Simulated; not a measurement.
# Ba2PdO3, r2SCAN with spin-orbit coupling: a self-consistent calculation at fixed positions

Program: an electronic-structure code (development build), plane waves with its own PAW datasets. The cell is strained, with displaced atoms. It was generated, and needn't be a real material.

## Input

Lengths are in Å, energies in eV and positions fractional. Keys for the starting density, mixing and convergence are left out.

```yaml
crystal:
  lattice:
    - [0.016679, -0.018661, 3.796113]
    - [0.012458, -4.075384, 0.019847]
    - [6.608251, 2.026664, -1.878991]
  atoms:
    - { symbol: Ba, position: [0.426419, 0.406897, 0.708457] }
    - { symbol: Ba, position: [0.68002, 0.694513, 0.293768] }
    - { symbol: Pd, position: [0.986071, 0.004251, 0.017028] }
    - { symbol: O, position: [0.031885, 0.562964, 0.008206] }
    - { symbol: O, position: [0.20405, 0.136909, 0.289457] }
    - { symbol: O, position: [0.835263, 0.82616, 0.694341] }
kpoints:
  mp_grid: { grid: [5, 5, 3], shift: [0.5, 0.5, 0.5] }
magnetization:
  noncollinear: true
  spin_orbit: true
scf:
  occupations: { method: fermi_dirac, width: 0.0298 }
hamiltonian:
  pseudopotentials: { kind: paw_fr }
  xc: r2scan
basis:
  ecutwfc: 500
```

## Result

- Free energy: -20590.1306 eV per cell, -3431.6884 eV per atom (its zero depends on the PAW datasets)
- Energy extrapolated to zero smearing: -20590.1306 eV per cell
- Valence electrons: 56
- k-points at the start of the run: 38
- Spin: spinor wavefunctions, with every site's spin moment under 0.01 μB

Electrons near each atom are the smooth valence density's integral over a sphere (radii in Å: Ba 1.40, Pd 1.40, O 0.95). The spheres may overlap, only waves up to 11 Å⁻¹ are summed, and the values aren't ionic charges.

| Atom | Electrons |
|---|---|
| Ba 1 | 7.48 |
| Ba 2 | 7.46 |
| Pd 3 | 18.07 |
| O 4 | 5.80 |
| O 5 | 5.76 |
| O 6 | 5.67 |

Long-wave Fourier components of the smooth valence density, as its integral over the cell times exp(-iG·r), in electrons:

| h k l | d, Å | Re | Im |
|---|---|---|---|
| 0 0 1 | 6.622 | 14.4 | -2.13 |
| 0 1 0 | 3.902 | 8.69 | 4.31 |
| 0 1 -1 | 3.888 | 9.48 | 5.07 |
| 1 0 0 | 3.657 | 15.8 | 1.85 |
| 1 0 -1 | 3.641 | 20.9 | 1.99 |
| 0 0 2 | 3.311 | 1.81 | -3.87 |
| 0 1 1 | 3.004 | 4.83 | -3.07 |
| 0 1 -2 | 2.986 | 4.63 | 1.45 |
| 1 0 1 | 2.891 | 11.9 | -2.49 |
| 1 0 -2 | 2.866 | 13.3 | 2.64 |
| 1 1 -1 | 2.791 | 20.1 | 0.06 |
| 1 -1 0 | 2.764 | 20.6 | -1.65 |
| 1 1 0 | 2.582 | 1.74 | 3.37 |
| 1 1 -2 | 2.562 | 4.15 | 5.81 |

This state isn't known to be the ground state.
